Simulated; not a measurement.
# K4O6Pb4, PBE: a self-consistent calculation at fixed positions

Program: an electronic-structure code (development build), plane waves with its own PAW datasets. The cell is strained, with displaced atoms. It was generated, and needn't be a real material.

## Input

Lengths are in Å, energies in eV and positions fractional. Keys for the starting density, mixing and convergence are left out.

```yaml
crystal:
  lattice:
    - [-4.278216, 4.306965, 4.307757]
    - [4.335034, -4.186302, 4.243911]
    - [4.174516, 4.082602, -4.187094]
  atoms:
    - { symbol: K, position: [0.037125, 0.041596, 0.045121] }
    - { symbol: K, position: [0.514412, 0.00232, 0.459445] }
    - { symbol: K, position: [0.463785, 0.49938, 0.007965] }
    - { symbol: K, position: [0.015736, 0.459485, 0.511354] }
    - { symbol: O, position: [0.239509, 0.536461, 0.284866] }
    - { symbol: O, position: [0.750741, 0.963859, 0.217592] }
    - { symbol: O, position: [0.302463, 0.254579, 0.537992] }
    - { symbol: O, position: [0.218227, 0.746668, 0.965172] }
    - { symbol: O, position: [0.564761, 0.307185, 0.271177] }
    - { symbol: O, position: [0.950687, 0.191746, 0.735905] }
    - { symbol: Pb, position: [0.513867, 0.518785, 0.513105] }
    - { symbol: Pb, position: [0.500768, 0.002627, 0.993065] }
    - { symbol: Pb, position: [0.97804, 0.475606, 0.985003] }
    - { symbol: Pb, position: [0.998832, 0.987614, 0.504315] }
kpoints:
  mp_grid: { grid: [3, 3, 3], shift: [0.0, 0.5, 0.0] }
magnetization:
  spin_polarized: false
scf:
  occupations: { method: fermi_dirac }
  lower_state_search: "off"
hamiltonian:
  pseudopotentials: { kind: paw }
  xc: pbe
basis:
  ecutwfc: 420
```

## Result

- Free energy: -57183.7442 eV per cell, -4084.5532 eV per atom (its zero depends on the PAW datasets)
- Energy extrapolated to zero smearing: -57183.7442 eV per cell
- Valence electrons: 128
- k-points at the start of the run: 14
- Spin: not polarised

Electrons near each atom are the smooth valence density's integral over a sphere (radii in Å: K 1.40, O 0.95, Pb 1.40). The spheres may overlap, only waves up to 11 Å⁻¹ are summed, and the values aren't ionic charges.

| Atom | Electrons |
|---|---|
| K 1 | 7.86 |
| K 2 | 7.87 |
| K 3 | 7.86 |
| K 4 | 7.88 |
| O 5 | 5.62 |
| O 6 | 5.63 |
| O 7 | 5.59 |
| O 8 | 5.58 |
| O 9 | 5.60 |
| O 10 | 5.66 |
| Pb 11 | 12.11 |
| Pb 12 | 12.07 |
| Pb 13 | 12.10 |
| Pb 14 | 12.13 |

Long-wave Fourier components of the smooth valence density, as the integral over the cell of the density times exp(-iG·r), in electrons:

| h k l | d, Å | Re | Im |
|---|---|---|---|
| 1 0 0 | 6.074 | -0.24 | -7.78 |
| 0 1 0 | 6.072 | -0.09 | -11.8 |
| 1 -1 0 | 6.047 | -0.24 | 12.9 |
| 1 0 -1 | 5.989 | -0.14 | -11.7 |
| 0 1 -1 | 5.902 | -0.23 | 9.52 |
| 0 0 1 | 5.899 | -1.46 | -9.51 |
| 1 1 -1 | 4.274 | -22.9 | -2.36 |
| 1 -1 -1 | 4.253 | -24.1 | 0.39 |
| 1 -1 1 | 4.193 | -23.6 | -0.15 |
| 1 1 0 | 3.511 | 5.85 | 7.22 |
| 2 0 -1 | 3.508 | 5.55 | -6.39 |
| 2 -1 -1 | 3.498 | -2.70 | 9.43 |
| 2 -1 0 | 3.497 | -2.95 | 9.55 |
| 1 -2 0 | 3.496 | 4.19 | 6.54 |

This state isn't known to be the ground state.
